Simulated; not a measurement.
# Cd2Hf6, r2SCAN: a self-consistent calculation at fixed positions

Program: an electronic-structure code (development build), plane waves with its own PAW datasets. The cell is a known structure type with other elements put in, at an estimated volume. It was generated, and needn't be a real material.

## Input

Lengths are in Å, energies in eV and positions fractional. Keys for the starting density, mixing and convergence are left out.

```yaml
crystal:
  lattice:
    - [5.71333, 0.0, 0.0]
    - [0.0, 5.71333, 0.0]
    - [0.0, 0.0, 5.71333]
  atoms:
    - { symbol: Cd, position: [0.0, 0.0, 0.0] }
    - { symbol: Cd, position: [0.5, 0.5, 0.5] }
    - { symbol: Hf, position: [0.25, 0.0, 0.5] }
    - { symbol: Hf, position: [0.5, 0.75, 0.0] }
    - { symbol: Hf, position: [0.75, 0.0, 0.5] }
    - { symbol: Hf, position: [0.5, 0.25, 0.0] }
    - { symbol: Hf, position: [0.0, 0.5, 0.75] }
    - { symbol: Hf, position: [0.0, 0.5, 0.25] }
kpoints:
  mp_grid: { grid: [3, 3, 3], shift: [0.0, 0.0, 0.0] }
magnetization:
  spin_polarized: false
scf:
  occupations: { method: cold, width: 0.0693 }
  lower_state_search: "off"
hamiltonian:
  pseudopotentials: { kind: paw }
  xc: r2scan
basis:
  ecutwfc: 500
```

## Result

- Free energy: -110933.9634 eV per cell, -13866.7454 eV per atom (its zero depends on the PAW datasets)
- Energy extrapolated to zero smearing: -110933.9582 eV per cell
- Valence electrons: 196
- k-points at the start of the run: 4
- Spin: not polarised

Electrons near each atom are the smooth valence density's integral over a sphere (radii in Å: Cd 1.40, Hf 1.40). The spheres may overlap, only waves up to 11 Å⁻¹ are summed, and the values aren't ionic charges.

| Atom | Electrons |
|---|---|
| Cd 1 | 18.92 |
| Cd 2 | 18.92 |
| Hf 3 | 23.87 |
| Hf 4 | 23.87 |
| Hf 5 | 23.87 |
| Hf 6 | 23.87 |
| Hf 7 | 23.87 |
| Hf 8 | 23.87 |

Long-wave Fourier components of the smooth valence density, as its integral over the cell times exp(-iG·r), in electrons:

| h k l | d, Å | Re | Im |
|---|---|---|---|
| 0 1 1 | 4.040 | -9.08 | 0.00 |
| 0 1 -1 | 4.040 | -9.08 | 0.00 |
| 1 0 1 | 4.040 | -9.08 | 0.00 |
| 1 0 -1 | 4.040 | -9.08 | 0.00 |
| 1 1 0 | 4.040 | -9.08 | 0.00 |
| 1 -1 0 | 4.040 | -9.08 | 0.00 |
| 0 0 2 | 2.857 | 60.0 | 0.00 |
| 0 2 0 | 2.857 | 60.0 | 0.00 |
| 2 0 0 | 2.857 | 60.0 | 0.00 |
| 0 1 2 | 2.555 | 61.4 | 0.00 |
| 0 1 -2 | 2.555 | 61.4 | 0.00 |
| 0 2 1 | 2.555 | -61.4 | 0.00 |
| 0 2 -1 | 2.555 | -61.4 | 0.00 |
| 1 0 2 | 2.555 | -61.4 | 0.00 |

This state isn't known to be the ground state.
